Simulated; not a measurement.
# F6Cs2Ni, PBE +U: a self-consistent calculation at fixed positions

Program: an electronic-structure code (development build), plane waves with its own PAW datasets. The cell is a known structure type with other elements put in, then strained and with its atoms displaced. It was generated, and needn't be a real material.

## Input

Lengths are in Å, energies in eV and positions fractional. Keys for the starting density, mixing and convergence are left out.

```yaml
crystal:
  lattice:
    - [0.038967, 4.376474, 4.335587]
    - [4.36949, 0.000134, 4.37442]
    - [4.219389, 4.265207, 0.150234]
  atoms:
    - { symbol: F, position: [0.810592, 0.19736, 0.182768] }
    - { symbol: F, position: [0.198853, 0.808243, 0.194236] }
    - { symbol: F, position: [0.19346, 0.8321, 0.80185] }
    - { symbol: F, position: [0.803068, 0.199897, 0.800865] }
    - { symbol: F, position: [0.184247, 0.18732, 0.815303] }
    - { symbol: F, position: [0.799017, 0.805997, 0.202837] }
    - { symbol: Cs, position: [0.254608, 0.259248, 0.24552] }
    - { symbol: Cs, position: [0.749379, 0.75749, 0.735582] }
    - { symbol: Ni, position: [0.994807, 0.009108, 0.989754] }
kpoints:
  mp_grid: { grid: [4, 4, 4], shift: [0.5, 0.0, 0.0] }
magnetization:
  spin_polarized: true
scf:
  occupations: { method: gaussian, width: 0.0107 }
hamiltonian:
  pseudopotentials: { kind: paw }
  xc: pbe
  hubbard:
    projectors: all-electron-ortho-atomic
    sites: [{ species: Ni, l: d, u_eff: 4.29 }]
basis:
  ecutwfc: 420
```

## Result

- Free energy: -22029.6872 eV per cell, -2447.7430 eV per atom (its zero depends on the PAW datasets)
- Energy extrapolated to zero smearing: -22029.6872 eV per cell
- Valence electrons: 78
- k-points at the start of the run: 32
- Spin: collinear, with every site's spin moment under 0.01 μB

Electrons near each atom are the smooth valence density's integral over a sphere (radii in Å: F 0.96, Cs 1.40, Ni 1.38). The spheres may overlap, only waves up to 11 Å⁻¹ are summed, and the values aren't ionic charges.

| Atom | Electrons |
|---|---|
| F 1 | 6.84 |
| F 2 | 6.73 |
| F 3 | 6.91 |
| F 4 | 6.80 |
| F 5 | 6.88 |
| F 6 | 6.77 |
| Cs 7 | 6.73 |
| Cs 8 | 6.73 |
| Ni 9 | 23.04 |

Eigenvalues of the Hubbard occupation matrices (spin up; spin down):

- Ni 9 3d: 0.47 0.48 0.99 1.00 1.00; 0.47 0.48 0.99 1.00 1.00

Long-wave Fourier components of the smooth valence density, as the integral over the cell of the density times exp(-iG·r), in electrons:

| h k l | d, Å | Re | Im |
|---|---|---|---|
| 1 1 1 | 5.027 | 30.6 | 0.31 |
| 0 1 0 | 5.027 | 30.0 | -1.35 |
| 1 0 0 | 4.965 | 28.8 | 0.69 |
| 0 0 1 | 4.797 | 28.5 | 0.94 |
| 1 0 1 | 4.319 | 20.0 | 1.29 |
| 1 1 0 | 4.276 | 20.6 | -2.10 |
| 0 1 1 | 4.271 | 21.2 | -0.15 |
| 1 2 1 | 3.091 | 15.5 | -0.28 |
| 2 1 1 | 3.080 | 13.7 | -0.28 |
| 1 -1 0 | 3.078 | 14.2 | 1.01 |
| 0 1 -1 | 2.998 | 13.2 | -4.09 |
| 1 1 2 | 2.997 | 13.7 | 1.32 |
| 1 0 -1 | 2.956 | 13.6 | -1.47 |
| 2 0 1 | 2.627 | 11.3 | 1.85 |

This state isn't known to be the ground state.
